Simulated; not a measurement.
# As2Li6, PBE: a self-consistent calculation at fixed positions

Program: an electronic-structure code (development build), plane waves with its own PAW datasets. The cell is disordered. It was generated, and needn't be a real material.

## Input

Lengths are in Å, energies in eV and positions fractional. Keys for the starting density, mixing and convergence are left out.

```yaml
crystal:
  lattice:
    - [4.548963, -0.953505, 0.079779]
    - [1.013764, 5.217148, 0.651906]
    - [0.972193, -0.158946, 5.51422]
  atoms:
    - { symbol: As, position: [0.618676, 0.940277, 0.029036] }
    - { symbol: As, position: [0.175608, 0.656883, 0.047246] }
    - { symbol: Li, position: [0.381395, 0.511858, 0.525561] }
    - { symbol: Li, position: [0.13897, 0.146151, 0.948777] }
    - { symbol: Li, position: [0.868301, 0.720188, 0.597529] }
    - { symbol: Li, position: [0.664382, 0.423477, 0.010009] }
    - { symbol: Li, position: [0.936132, 0.297045, 0.378986] }
    - { symbol: Li, position: [0.440524, 0.023016, 0.533326] }
kpoints:
  mp_grid: { grid: [4, 4, 4], shift: [0.0, 0.5, 0.0] }
magnetization:
  spin_polarized: false
scf:
  occupations: { method: fermi_dirac }
  lower_state_search: "off"
hamiltonian:
  pseudopotentials: { kind: paw }
  xc: pbe
basis:
  ecutwfc: 420
```

## Result

- Free energy: -10941.3139 eV per cell, -1367.6642 eV per atom (its zero depends on the PAW datasets)
- Energy extrapolated to zero smearing: -10941.2685 eV per cell
- Valence electrons: 48
- k-points at the start of the run: 32
- Spin: not polarised

Electrons near each atom are the smooth valence density's integral over a sphere (radii in Å: As 1.40, Li 1.40). The spheres may overlap, only waves up to 11 Å⁻¹ are summed, and the values aren't ionic charges.

| Atom | Electrons |
|---|---|
| As 1 | 13.97 |
| As 2 | 13.99 |
| Li 3 | 2.62 |
| Li 4 | 2.83 |
| Li 5 | 2.58 |
| Li 6 | 2.82 |
| Li 7 | 2.68 |
| Li 8 | 2.59 |

Long-wave Fourier components of the smooth valence density, as its integral over the cell times exp(-iG·r), in electrons:

| h k l | d, Å | Re | Im |
|---|---|---|---|
| 0 0 1 | 5.450 | 21.7 | -4.97 |
| 0 1 0 | 5.309 | 3.02 | 12.3 |
| 1 0 0 | 4.558 | -3.38 | -2.24 |
| 0 1 1 | 4.077 | 6.39 | 11.8 |
| 1 0 1 | 3.891 | -3.25 | -2.25 |
| 0 1 -1 | 3.578 | 2.96 | 9.69 |
| 1 -1 0 | 3.524 | -14.1 | 9.72 |
| 1 1 0 | 3.396 | -5.36 | 10.4 |
| 1 1 1 | 3.233 | 0.03 | 8.49 |
| 1 0 -1 | 3.202 | -1.27 | -0.89 |
| 1 -1 1 | 3.051 | -8.20 | 13.7 |
| 1 -1 -1 | 2.876 | -14.8 | 2.33 |
| 0 0 2 | 2.725 | 23.4 | -8.83 |
| 0 2 0 | 2.654 | 3.99 | -2.82 |

This state isn't known to be the ground state.
